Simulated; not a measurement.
# Ho2Pr2, r2SCAN: a self-consistent calculation at fixed positions

Program: an electronic-structure code (development build), plane waves with its own PAW datasets. The cell is disordered. It was generated, and needn't be a real material.

## Input

Lengths are in Å, energies in eV and positions fractional. Keys for the starting density, mixing and convergence are left out.

```yaml
crystal:
  lattice:
    - [5.47485, 0.094005, -0.498554]
    - [0.787622, 5.55017, -0.547167]
    - [-0.060107, 0.523268, 5.224102]
  atoms:
    - { symbol: Ho, position: [0.953642, 0.972544, 0.515443] }
    - { symbol: Ho, position: [0.889207, 0.483609, 0.869115] }
    - { symbol: Pr, position: [0.471586, 0.602768, 0.325428] }
    - { symbol: Pr, position: [0.457759, 0.10364, 0.915003] }
kpoints:
  mp_grid: { grid: [4, 3, 4], shift: [0.5, 0.5, 0.5] }
magnetization:
  spin_polarized: false
scf:
  occupations: { method: gaussian, width: 0.1144 }
  lower_state_search: standard
hamiltonian:
  pseudopotentials: { kind: paw }
  xc: r2scan
basis:
  ecutwfc: 500
```

## Result

- Free energy: -36547.9922 eV per cell, -9136.9980 eV per atom (its zero depends on the PAW datasets)
- Energy extrapolated to zero smearing: -36547.7840 eV per cell
- Valence electrons: 68
- k-points at the start of the run: 24
- Spin: not polarised

Electrons near each atom are the smooth valence density's integral over a sphere (radii in Å: Ho 1.40, Pr 1.40). The spheres may overlap, only waves up to 11 Å⁻¹ are summed, and the values aren't ionic charges.

| Atom | Electrons |
|---|---|
| Ho 1 | 18.86 |
| Ho 2 | 18.88 |
| Pr 3 | 10.38 |
| Pr 4 | 10.40 |

Long-wave Fourier components of the smooth valence density, as its integral over the cell times exp(-iG·r), in electrons:

| h k l | d, Å | Re | Im |
|---|---|---|---|
| 0 1 0 | 5.554 | -0.21 | 1.17 |
| 1 0 0 | 5.395 | 11.9 | 12.4 |
| 0 0 1 | 5.224 | -1.73 | 11.1 |
| 1 1 0 | 4.237 | 2.95 | -5.00 |
| 1 0 -1 | 3.958 | -1.65 | -12.0 |
| 0 1 1 | 3.837 | -10.9 | -11.2 |
| 0 1 -1 | 3.774 | -24.9 | -7.81 |
| 1 -1 0 | 3.584 | 2.96 | -6.99 |
| 1 0 1 | 3.576 | -16.7 | 13.6 |
| 1 1 -1 | 3.404 | -30.8 | 4.17 |
| 1 1 1 | 3.188 | -23.0 | -23.4 |
| 1 -1 -1 | 3.070 | -37.3 | -0.45 |
| 1 -1 1 | 2.853 | -13.9 | -23.2 |
| 0 2 0 | 2.777 | 27.2 | -2.57 |

This state isn't known to be the ground state.
